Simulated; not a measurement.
# Sb2Ho2As2F2, r2SCAN: a self-consistent calculation at fixed positions

Program: an electronic-structure code (development build), plane waves with its own PAW datasets. The cell is a known structure type with other elements put in, at an estimated volume. It was generated, and needn't be a real material.

## Input

Lengths are in Å, energies in eV and positions fractional. Keys for the starting density, mixing and convergence are left out.

```yaml
crystal:
  lattice:
    - [4.348929, 0.0, 0.0]
    - [0.0, 4.348929, 0.0]
    - [0.0, 0.0, 9.516313]
  atoms:
    - { symbol: Sb, position: [0.0, 0.5, 0.31903] }
    - { symbol: Sb, position: [0.5, 0.0, 0.68097] }
    - { symbol: Ho, position: [0.5, 0.0, 0.13954] }
    - { symbol: Ho, position: [0.0, 0.5, 0.86046] }
    - { symbol: As, position: [0.0, 0.0, 0.5] }
    - { symbol: As, position: [0.5, 0.5, 0.5] }
    - { symbol: F, position: [0.5, 0.5, 0.0] }
    - { symbol: F, position: [0.0, 0.0, 0.0] }
kpoints:
  mp_grid: { grid: [4, 4, 2], shift: [0.0, 0.0, 0.0] }
magnetization:
  spin_polarized: false
scf:
  occupations: { method: fermi_dirac }
  lower_state_search: standard
hamiltonian:
  pseudopotentials: { kind: paw }
  xc: r2scan
basis:
  ecutwfc: 500
```

## Result

- Free energy: -47007.7530 eV per cell, -5875.9691 eV per atom (its zero depends on the PAW datasets)
- Energy extrapolated to zero smearing: -47007.3149 eV per cell
- Valence electrons: 116
- k-points at the start of the run: 20 (the crystal's symmetry wasn't imposed)
- Spin: not polarised

Electrons near each atom are the smooth valence density's integral over a sphere (radii in Å: Sb 1.40, Ho 1.40, As 1.40, F 0.96). The spheres may overlap, only waves up to 11 Å⁻¹ are summed, and the values aren't ionic charges.

| Atom | Electrons |
|---|---|
| Sb 1 | 13.15 |
| Sb 2 | 13.15 |
| Ho 3 | 18.79 |
| Ho 4 | 18.79 |
| As 5 | 13.98 |
| As 6 | 13.98 |
| F 7 | 6.72 |
| F 8 | 6.72 |

Long-wave Fourier components of the smooth valence density, as its integral over the cell times exp(-iG·r), in electrons:

| h k l | d, Å | Re | Im |
|---|---|---|---|
| 0 0 1 | 9.516 | -1.44 | 0.00 |
| 0 0 2 | 4.758 | 16.1 | 0.00 |
| 0 1 1 | 3.955 | 0.00 | -4.72 |
| 0 1 -1 | 3.955 | 0.00 | 4.72 |
| 1 0 1 | 3.955 | 0.00 | 4.72 |
| 1 0 -1 | 3.955 | 0.00 | -4.73 |
| 0 1 2 | 3.210 | 0.00 | -42.2 |
| 0 1 -2 | 3.210 | 0.00 | 42.2 |
| 1 0 2 | 3.210 | 0.00 | 42.2 |
| 1 0 -2 | 3.210 | 0.00 | -42.2 |
| 0 0 3 | 3.172 | -16.3 | 0.00 |
| 1 1 0 | 3.075 | -14.1 | 0.00 |
| 1 -1 0 | 3.075 | -14.1 | 0.00 |
| 1 1 1 | 2.926 | -18.7 | 0.00 |

This state isn't known to be the ground state.
